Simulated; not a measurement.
# Pt3In3Ho3, PBE: a self-consistent calculation at fixed positions

Program: an electronic-structure code (development build), plane waves with its own PAW datasets. The cell is a known structure type with other elements put in, then strained and with its atoms displaced. It was generated, and needn't be a real material.

## Input

Lengths are in Å, energies in eV and positions fractional. Keys for the starting density, mixing and convergence are left out.

```yaml
crystal:
  lattice:
    - [3.664073, 6.258333, 0.086745]
    - [-4.023159, 6.465651, -0.084781]
    - [0.088719, 0.000587, 3.821333]
  atoms:
    - { symbol: Pt, position: [0.018787, 0.042693, 0.507325] }
    - { symbol: In, position: [0.300826, 0.75132, 0.957267] }
    - { symbol: In, position: [0.753445, 0.026783, 0.961032] }
    - { symbol: In, position: [0.047734, 0.216058, 0.026384] }
    - { symbol: Ho, position: [0.576439, 0.453367, 0.403193] }
    - { symbol: Ho, position: [0.380087, 0.054103, 0.553308] }
    - { symbol: Ho, position: [0.01645, 0.619593, 0.450778] }
    - { symbol: Pt, position: [0.338195, 0.356745, 0.996193] }
    - { symbol: Pt, position: [0.665138, 0.641667, 0.961505] }
kpoints:
  mp_grid: { grid: [3, 3, 5], shift: [0.0, 0.5, 0.5] }
magnetization:
  spin_polarized: false
scf:
  occupations: { method: fermi_dirac }
  lower_state_search: "off"
hamiltonian:
  pseudopotentials: { kind: paw }
  xc: pbe
basis:
  ecutwfc: 420
```

## Result

- Free energy: -88317.4578 eV per cell, -9813.0509 eV per atom (its zero depends on the PAW datasets)
- Energy extrapolated to zero smearing: -88316.4529 eV per cell
- Valence electrons: 156
- k-points at the start of the run: 23
- Spin: not polarised

Electrons near each atom are the smooth valence density's integral over a sphere (radii in Å: Pt 1.40, In 1.40, Ho 1.40). The spheres may overlap, only waves up to 11 Å⁻¹ are summed, and the values aren't ionic charges.

| Atom | Electrons |
|---|---|
| Pt 1 | 17.41 |
| In 2 | 11.87 |
| In 3 | 11.59 |
| In 4 | 12.05 |
| Ho 5 | 19.29 |
| Ho 6 | 19.20 |
| Ho 7 | 18.97 |
| Pt 8 | 17.15 |
| Pt 9 | 17.22 |

Long-wave Fourier components of the smooth valence density, as its integral over the cell times exp(-iG·r), in electrons:

| h k l | d, Å | Re | Im |
|---|---|---|---|
| 0 1 0 | 6.735 | -4.95 | -4.94 |
| 1 0 0 | 6.414 | -4.84 | -10.6 |
| 1 1 0 | 6.355 | 4.64 | -6.69 |
| 1 -1 0 | 3.836 | 25.1 | -13.1 |
| 0 0 1 | 3.818 | -3.26 | -1.37 |
| 1 2 0 | 3.798 | 0.58 | -10.4 |
| 2 1 0 | 3.625 | 4.02 | 16.2 |
| 0 1 -1 | 3.378 | -5.25 | -16.0 |
| 0 2 0 | 3.367 | 21.7 | -28.0 |
| 1 0 1 | 3.339 | -7.63 | 1.12 |
| 1 1 1 | 3.276 | 2.83 | -8.18 |
| 1 1 -1 | 3.270 | -4.56 | 6.95 |
| 0 1 1 | 3.268 | -10.6 | 15.9 |
| 1 0 -1 | 3.226 | -15.5 | 7.93 |

This state isn't known to be the ground state.
